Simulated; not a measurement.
# Mn2F4, a composed functional: a self-consistent calculation at fixed positions

Program: an electronic-structure code (development build), plane waves with its own PAW datasets. The cell matches entry 9009076 of the Crystallography Open Database, at 1.000 times its volume per atom.

## Input

Lengths are in Å, energies in eV and positions fractional. Keys for the starting density, mixing and convergence are left out.

```yaml
crystal:
  lattice:
    - [4.872751, 0.0, 0.0]
    - [0.0, 4.872751, 0.0]
    - [0.0, 0.0, 3.309459]
  atoms:
    - { symbol: Mn, position: [0.0, 0.0, 0.0], spin: 4.5 }
    - { symbol: Mn, position: [0.5, 0.5, 0.5], spin: 4.5 }
    - { symbol: F, position: [0.305, 0.305, 0.0] }
    - { symbol: F, position: [0.195, 0.805, 0.5] }
    - { symbol: F, position: [0.695, 0.695, 0.0] }
    - { symbol: F, position: [0.805, 0.195, 0.5] }
kpoints:
  mp_grid: { grid: [2, 2, 3], shift: [0, 0, 0] }
magnetization:
  spin_polarized: true
scf:
  occupations: { method: fermi_dirac }
  lower_state_search: full
hamiltonian:
  pseudopotentials: { kind: paw }
  xc:
    exchange: hjs_pbesol
    correlation: pbesol
    exx: { coeff: 0.16, omega: 0.249 }
basis:
  ecutwfc: 420
```

## Result

The hybrid ran on the mesh above. Its free energy and density were then corrected to a 4×4×5 mesh, by adding the change that a PBEsol run showed between the two meshes.

- Free energy: -10959.2154 eV per cell, -1826.5359 eV per atom (its zero depends on the PAW datasets)
- Valence electrons: 58
- Spin: collinear
- Total spin moment of the cell: about 0.0 μB

Electrons near each atom are the smooth valence density's integral over a sphere (radii in Å: Mn 1.40, F 0.96). The spheres may overlap, only waves up to 11 Å⁻¹ are summed, and the values aren't ionic charges. The spin moments are the program's own, from other spheres that don't overlap.

| Atom | Electrons | Spin moment, μB |
|---|---|---|
| Mn 1 | 14.09 | -4.22 |
| Mn 2 | 14.09 | 4.22 |
| F 3 | 6.75 | 0.03 |
| F 4 | 6.75 | -0.03 |
| F 5 | 6.75 | 0.03 |
| F 6 | 6.75 | -0.03 |

Long-wave Fourier components of the smooth valence density, as its integral over the cell times exp(-iG·r), in electrons:

| h k l | d, Å | Re | Im |
|---|---|---|---|
| 1 1 0 | 3.446 | 24.8 | 0.00 |
| 1 -1 0 | 3.446 | 24.8 | 0.00 |
| 0 1 1 | 2.738 | 12.5 | 0.00 |
| 0 1 -1 | 2.738 | 12.5 | 0.00 |
| 1 0 1 | 2.738 | 12.5 | 0.00 |
| 1 0 -1 | 2.738 | 12.5 | 0.00 |
| 0 2 0 | 2.436 | 3.34 | 0.00 |
| 2 0 0 | 2.436 | 3.34 | 0.00 |
| 1 1 1 | 2.387 | -16.8 | 0.00 |
| 1 1 -1 | 2.387 | -16.8 | 0.00 |
| 1 -1 1 | 2.387 | 16.8 | 0.00 |
| 1 -1 -1 | 2.387 | 16.8 | 0.00 |
| 1 2 0 | 2.179 | 10.5 | 0.00 |
| 1 -2 0 | 2.179 | -10.5 | 0.00 |

This state isn't known to be the ground state.
